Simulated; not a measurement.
# Bi4FeSe7, PBE: a self-consistent calculation at fixed positions

Program: an electronic-structure code (development build), plane waves with its own PAW datasets. The cell is a known structure type with other elements put in, then strained and with its atoms displaced. It was generated, and needn't be a real material.

## Input

Lengths are in Å, energies in eV and positions fractional. Keys for the starting density, mixing and convergence are left out.

```yaml
crystal:
  lattice:
    - [0.01626, 4.155612, -0.006172]
    - [6.618957, -2.051659, 0.001281]
    - [3.05235, 0.029843, -12.042303]
  atoms:
    - { symbol: Bi, position: [0.09833, 0.240423, 0.086115] }
    - { symbol: Bi, position: [0.847276, 0.739505, 0.921844] }
    - { symbol: Bi, position: [0.331427, 0.652213, 0.327352] }
    - { symbol: Bi, position: [0.687735, 0.381959, 0.652939] }
    - { symbol: Fe, position: [0.008055, 0.993878, 0.498583] }
    - { symbol: Se, position: [0.934403, 0.940116, 0.295422] }
    - { symbol: Se, position: [0.043271, 0.069211, 0.695295] }
    - { symbol: Se, position: [0.275372, 0.525846, 0.845792] }
    - { symbol: Se, position: [0.751216, 0.462286, 0.159278] }
    - { symbol: Se, position: [0.337727, 0.704177, 0.558652] }
    - { symbol: Se, position: [0.666776, 0.275016, 0.456795] }
    - { symbol: Se, position: [0.499224, 0.015605, 0.988319] }
kpoints:
  mp_grid: { grid: [5, 3, 2], shift: [0.5, 0.0, 0.5] }
magnetization:
  spin_polarized: false
scf:
  occupations: { method: fermi_dirac }
  lower_state_search: "off"
hamiltonian:
  pseudopotentials: { kind: paw }
  xc: pbe
basis:
  ecutwfc: 420
```

## Result

- Free energy: -92351.8841 eV per cell, -7695.9903 eV per atom (its zero depends on the PAW datasets)
- Energy extrapolated to zero smearing: -92351.7739 eV per cell
- Valence electrons: 188
- k-points at the start of the run: 15
- Spin: not polarised

Electrons near each atom are the smooth valence density's integral over a sphere (radii in Å: Bi 1.40, Fe 1.40, Se 1.40). The spheres may overlap, only waves up to 11 Å⁻¹ are summed, and the values aren't ionic charges.

| Atom | Electrons |
|---|---|
| Bi 1 | 12.68 |
| Bi 2 | 12.66 |
| Bi 3 | 12.62 |
| Bi 4 | 12.67 |
| Fe 5 | 15.16 |
| Se 6 | 15.01 |
| Se 7 | 14.90 |
| Se 8 | 14.94 |
| Se 9 | 14.96 |
| Se 10 | 14.89 |
| Se 11 | 14.91 |
| Se 12 | 14.93 |

Long-wave Fourier components of the smooth valence density, as its integral over the cell times exp(-iG·r), in electrons:

| h k l | d, Å | Re | Im |
|---|---|---|---|
| 0 0 1 | 12.041 | -12.0 | 0.38 |
| 0 1 0 | 6.423 | 4.37 | -1.39 |
| 0 1 1 | 6.353 | -8.52 | -3.08 |
| 0 0 2 | 6.021 | 18.9 | -2.91 |
| 0 1 -1 | 5.165 | -10.3 | 1.48 |
| 0 1 2 | 5.057 | -10.5 | -0.05 |
| 0 0 3 | 4.014 | 0.60 | 11.1 |
| 1 0 0 | 3.962 | 14.3 | 4.17 |
| 1 -1 0 | 3.946 | 10.3 | 3.00 |
| 0 1 -2 | 3.936 | 43.2 | -6.22 |
| 0 1 3 | 3.857 | -12.4 | 1.80 |
| 1 0 1 | 3.854 | 8.29 | -2.82 |
| 1 -1 -1 | 3.833 | 3.67 | -1.38 |
| 1 0 -1 | 3.678 | -19.3 | 3.87 |

This state isn't known to be the ground state.
